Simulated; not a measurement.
# Os2Cr6, a composed functional: a self-consistent calculation at fixed positions

Program: an electronic-structure code (development build), plane waves with its own PAW datasets. The cell is strained, with displaced atoms. It was generated, and needn't be a real material.

## Input

Lengths are in Å, energies in eV and positions fractional. Keys for the starting density, mixing and convergence are left out.

```yaml
crystal:
  lattice:
    - [4.601595, -0.030526, 0.073956]
    - [-0.030526, 4.610507, 0.04038]
    - [0.073956, 0.04038, 4.7192]
  atoms:
    - { symbol: Os, position: [0.010511, 0.018629, 0.002335] }
    - { symbol: Os, position: [0.490395, 0.492345, 0.503053] }
    - { symbol: Cr, position: [0.238003, 0.003482, 0.49113] }
    - { symbol: Cr, position: [0.490287, 0.745619, 0.992435] }
    - { symbol: Cr, position: [0.759988, 0.989998, 0.506661] }
    - { symbol: Cr, position: [0.510284, 0.254333, 0.989471] }
    - { symbol: Cr, position: [0.98759, 0.498955, 0.742613] }
    - { symbol: Cr, position: [0.996491, 0.49999, 0.231422] }
kpoints:
  mp_grid: { grid: [4, 4, 4], shift: [0.0, 0.0, 0.0] }
magnetization:
  spin_polarized: false
scf:
  occupations: { method: fermi_dirac }
  lower_state_search: "off"
hamiltonian:
  pseudopotentials: { kind: paw }
  xc: { exchange: rpbe, correlation: pbe }
basis:
  ecutwfc: 420
```

## Result

- Free energy: -43088.5092 eV per cell, -5386.0636 eV per atom (its zero depends on the PAW datasets)
- Energy extrapolated to zero smearing: -43088.3306 eV per cell
- Valence electrons: 116
- k-points at the start of the run: 36
- Spin: not polarised

Electrons near each atom are the smooth valence density's integral over a sphere (radii in Å: Os 1.40, Cr 1.40). The spheres may overlap, only waves up to 11 Å⁻¹ are summed, and the values aren't ionic charges.

| Atom | Electrons |
|---|---|
| Os 1 | 15.25 |
| Os 2 | 15.19 |
| Cr 3 | 14.01 |
| Cr 4 | 13.92 |
| Cr 5 | 13.95 |
| Cr 6 | 14.02 |
| Cr 7 | 13.98 |
| Cr 8 | 13.96 |

Long-wave Fourier components of the smooth valence density, as its integral over the cell times exp(-iG·r), in electrons:

| h k l | d, Å | Re | Im |
|---|---|---|---|
| 0 0 1 | 4.717 | 0.82 | 1.30 |
| 0 1 0 | 4.610 | -0.74 | -1.65 |
| 1 0 0 | 4.600 | 1.62 | -0.35 |
| 1 0 1 | 3.347 | -2.25 | -1.53 |
| 0 1 1 | 3.326 | -1.16 | -1.67 |
| 1 -1 0 | 3.278 | 1.40 | -0.33 |
| 0 1 -1 | 3.268 | -1.66 | -0.51 |
| 1 0 -1 | 3.242 | 0.67 | 1.40 |
| 1 1 0 | 3.234 | 1.92 | -1.78 |
| 1 1 1 | 2.712 | -0.13 | -2.30 |
| 1 -1 1 | 2.705 | -3.45 | 0.33 |
| 1 -1 -1 | 2.679 | -2.94 | 0.38 |
| 1 1 -1 | 2.625 | 0.87 | -2.36 |
| 0 0 2 | 2.358 | 29.1 | -0.99 |

This state isn't known to be the ground state.
